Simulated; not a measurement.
# Lu2O10C4, a composed functional: a self-consistent calculation at fixed positions

Program: an electronic-structure code (development build), plane waves with its own PAW datasets. The cell is a known structure type with other elements put in, at an estimated volume. It was generated, and needn't be a real material.

## Input

Lengths are in Å, energies in eV and positions fractional. Keys for the starting density, mixing and convergence are left out.

```yaml
crystal:
  lattice:
    - [4.195198, 0.0, 0.0]
    - [0.0, 6.779089, 0.0]
    - [-1.752337, 0.0, 5.986307]
  atoms:
    - { symbol: Lu, position: [0.16181, 0.25, 0.41293] }
    - { symbol: Lu, position: [0.83819, 0.75, 0.58707] }
    - { symbol: O, position: [0.0704, 0.25, 0.9922] }
    - { symbol: O, position: [0.9296, 0.75, 0.0078] }
    - { symbol: O, position: [0.5992, 0.25, 0.2151] }
    - { symbol: O, position: [0.4008, 0.75, 0.7849] }
    - { symbol: O, position: [0.8394, 0.0811, 0.642] }
    - { symbol: O, position: [0.1606, 0.5811, 0.358] }
    - { symbol: O, position: [0.1606, 0.9189, 0.358] }
    - { symbol: O, position: [0.8394, 0.4189, 0.642] }
    - { symbol: O, position: [0.4918, 0.25, 0.812] }
    - { symbol: O, position: [0.5082, 0.75, 0.188] }
    - { symbol: C, position: [0.82, 0.25, 0.7765] }
    - { symbol: C, position: [0.18, 0.75, 0.2235] }
    - { symbol: C, position: [0.399, 0.25, 0.0065] }
    - { symbol: C, position: [0.601, 0.75, 0.9935] }
kpoints:
  mp_grid: { grid: [5, 3, 3], shift: [0.0, 0.5, 0.5] }
magnetization:
  spin_polarized: false
scf:
  occupations: { method: fermi_dirac }
  lower_state_search: "off"
hamiltonian:
  pseudopotentials: { kind: paw }
  xc: { exchange: { pbe: 0.22, b88: 0.78 }, correlation: pbesol }
basis:
  ecutwfc: 420
```

## Result

- Free energy: -36250.1775 eV per cell, -2265.6361 eV per atom (its zero depends on the PAW datasets)
- Energy extrapolated to zero smearing: -36250.0805 eV per cell
- Valence electrons: 126
- k-points at the start of the run: 16
- Spin: not polarised

Electrons near each atom are the smooth valence density's integral over a sphere (radii in Å: Lu 1.40, O 0.95, C 1.06). The spheres may overlap, only waves up to 11 Å⁻¹ are summed, and the values aren't ionic charges.

| Atom | Electrons |
|---|---|
| Lu 1 | 22.74 |
| Lu 2 | 22.74 |
| O 3 | 6.01 |
| O 4 | 6.01 |
| O 5 | 5.89 |
| O 6 | 5.89 |
| O 7 | 5.83 |
| O 8 | 5.83 |
| O 9 | 5.83 |
| O 10 | 5.83 |
| O 11 | 6.00 |
| O 12 | 6.00 |
| C 13 | 4.97 |
| C 14 | 4.97 |
| C 15 | 5.30 |
| C 16 | 5.30 |

Long-wave Fourier components of the smooth valence density, as its integral over the cell times exp(-iG·r), in electrons:

| h k l | d, Å | Re | Im |
|---|---|---|---|
| 0 0 1 | 5.986 | -26.5 | 0.00 |
| 0 1 1 | 4.487 | -8.23 | 0.00 |
| 0 1 -1 | 4.487 | 8.23 | 0.00 |
| 1 0 0 | 4.026 | 20.2 | 0.00 |
| 1 0 -1 | 3.884 | 3.88 | 0.00 |
| 1 1 0 | 3.462 | -21.0 | 0.00 |
| 1 -1 0 | 3.462 | 21.0 | 0.00 |
| 0 2 0 | 3.389 | -63.5 | 0.00 |
| 1 1 -1 | 3.370 | 21.1 | 0.00 |
| 1 -1 -1 | 3.370 | -21.1 | 0.00 |
| 0 0 2 | 2.993 | 6.66 | 0.00 |
| 1 0 1 | 2.976 | -46.0 | 0.00 |
| 0 2 1 | 2.950 | 4.73 | 0.00 |
| 0 2 -1 | 2.950 | 4.73 | 0.00 |

This state isn't known to be the ground state.
